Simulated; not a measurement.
# GaCo3N, PBE: a self-consistent calculation at fixed positions

Program: an electronic-structure code (development build), plane waves with its own PAW datasets. The cell is a known structure type with other elements put in, at an estimated volume. It was generated, and needn't be a real material.

## Input

Lengths are in Å, energies in eV and positions fractional. Keys for the starting density, mixing and convergence are left out.

```yaml
crystal:
  lattice:
    - [3.778752, 0.0, 0.0]
    - [0.0, 3.778752, 0.0]
    - [0.0, 0.0, 3.778752]
  atoms:
    - { symbol: Ga, position: [0.0, 0.0, 0.0] }
    - { symbol: Co, position: [0.0, 0.5, 0.5] }
    - { symbol: Co, position: [0.5, 0.0, 0.5] }
    - { symbol: Co, position: [0.5, 0.5, 0.0] }
    - { symbol: "N", position: [0.5, 0.5, 0.5] }
kpoints:
  mp_grid: { grid: [5, 5, 5], shift: [0.5, 0.5, 0.5] }
magnetization:
  spin_polarized: false
scf:
  occupations: { method: fermi_dirac, width: 0.0182 }
  lower_state_search: "off"
hamiltonian:
  pseudopotentials: { kind: paw }
  xc: pbe
basis:
  ecutwfc: 420
```

## Result

- Free energy: -19545.9530 eV per cell, -3909.1906 eV per atom (its zero depends on the PAW datasets)
- Energy extrapolated to zero smearing: -19545.9503 eV per cell
- Valence electrons: 69
- k-points at the start of the run: 10
- Spin: not polarised

Electrons near each atom are the smooth valence density's integral over a sphere (radii in Å: Ga 1.40, Co 1.39, N 1.02). The spheres may overlap, only waves up to 11 Å⁻¹ are summed, and the values aren't ionic charges.

| Atom | Electrons |
|---|---|
| Ga 1 | 12.17 |
| Co 2 | 17.34 |
| Co 3 | 17.34 |
| Co 4 | 17.34 |
| N 5 | 5.21 |

Long-wave Fourier components of the smooth valence density, as its integral over the cell times exp(-iG·r), in electrons:

| h k l | d, Å | Re | Im |
|---|---|---|---|
| 0 0 1 | 3.779 | -7.58 | 0.00 |
| 0 1 0 | 3.779 | -7.58 | 0.00 |
| 1 0 0 | 3.779 | -7.58 | 0.00 |
| 0 1 1 | 2.672 | -0.45 | 0.00 |
| 0 1 -1 | 2.672 | -0.45 | 0.00 |
| 1 0 1 | 2.672 | -0.45 | 0.00 |
| 1 0 -1 | 2.672 | -0.45 | 0.00 |
| 1 1 0 | 2.672 | -0.45 | 0.00 |
| 1 -1 0 | 2.672 | -0.45 | 0.00 |
| 1 1 1 | 2.182 | 35.8 | 0.00 |
| 1 1 -1 | 2.182 | 35.8 | 0.00 |
| 1 -1 1 | 2.182 | 35.8 | 0.00 |
| 1 -1 -1 | 2.182 | 35.8 | 0.00 |
| 0 0 2 | 1.889 | 35.8 | 0.00 |

This state isn't known to be the ground state.
